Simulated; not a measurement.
# Ga3C2Rb2H2, PBEsol: a self-consistent calculation at fixed positions

Program: an electronic-structure code (development build), plane waves with its own PAW datasets. The cell is a stack of two films. It was generated, and needn't be a real material.

## Input

Lengths are in Å, energies in eV and positions fractional. Keys for the starting density, mixing and convergence are left out.

```yaml
crystal:
  lattice:
    - [4.008731, 0.001191, -0.013465]
    - [2.005395, 3.481484, -0.011838]
    - [-0.041272, -0.01807, 12.272588]
  atoms:
    - { symbol: Ga, position: [0.087039, 0.786297, 0.182635] }
    - { symbol: Ga, position: [0.435848, 0.081675, 0.030523] }
    - { symbol: Ga, position: [0.759972, 0.413039, 0.287332] }
    - { symbol: C, position: [0.402897, 0.139442, 0.207868] }
    - { symbol: C, position: [0.75988, 0.446665, 0.132025] }
    - { symbol: Rb, position: [0.40557, 0.439842, 0.575977] }
    - { symbol: Rb, position: [0.709826, 0.738551, 0.882165] }
    - { symbol: H, position: [0.751798, 0.742515, 0.402363] }
    - { symbol: H, position: [0.04639, 0.097299, 0.736187] }
kpoints:
  mp_grid: { grid: [5, 5, 2], shift: [0.5, 0.5, 0.0] }
magnetization:
  spin_polarized: false
scf:
  occupations: { method: fermi_dirac }
  lower_state_search: "off"
hamiltonian:
  pseudopotentials: { kind: paw }
  xc: pbesol
basis:
  ecutwfc: 420
```

## Result

- Free energy: -18177.5714 eV per cell, -2019.7302 eV per atom (its zero depends on the PAW datasets)
- Energy extrapolated to zero smearing: -18177.5216 eV per cell
- Valence electrons: 67
- k-points at the start of the run: 26
- Spin: not polarised

Electrons near each atom are the smooth valence density's integral over a sphere (radii in Å: Ga 1.40, C 1.06, Rb 1.40, H 0.66). The spheres may overlap, only waves up to 11 Å⁻¹ are summed, and the values aren't ionic charges.

| Atom | Electrons |
|---|---|
| Ga 1 | 12.18 |
| Ga 2 | 12.23 |
| Ga 3 | 12.29 |
| C 4 | 3.45 |
| C 5 | 3.50 |
| Rb 6 | 7.46 |
| Rb 7 | 7.67 |
| H 8 | 0.55 |
| H 9 | 0.58 |

Long-wave Fourier components of the smooth valence density, as its integral over the cell times exp(-iG·r), in electrons:

| h k l | d, Å | Re | Im |
|---|---|---|---|
| 0 0 1 | 12.272 | 16.2 | -22.9 |
| 0 0 2 | 6.136 | -6.59 | -11.1 |
| 0 0 3 | 4.091 | -2.43 | 13.9 |
| 0 1 0 | 3.481 | -2.67 | -0.08 |
| 1 1 0 | 3.475 | -2.37 | -0.72 |
| 1 0 0 | 3.473 | -6.49 | 4.43 |
| 0 1 -1 | 3.351 | 14.6 | 0.56 |
| 1 1 -1 | 3.350 | -9.93 | 7.36 |
| 0 1 1 | 3.346 | 12.2 | 6.71 |
| 1 0 -1 | 3.346 | -6.71 | 4.66 |
| 1 0 1 | 3.338 | -0.04 | -7.65 |
| 1 1 1 | 3.337 | -16.0 | -7.74 |
| 0 0 4 | 3.068 | 4.50 | -4.63 |
| 1 1 -2 | 3.033 | -25.3 | 11.7 |

This state isn't known to be the ground state.
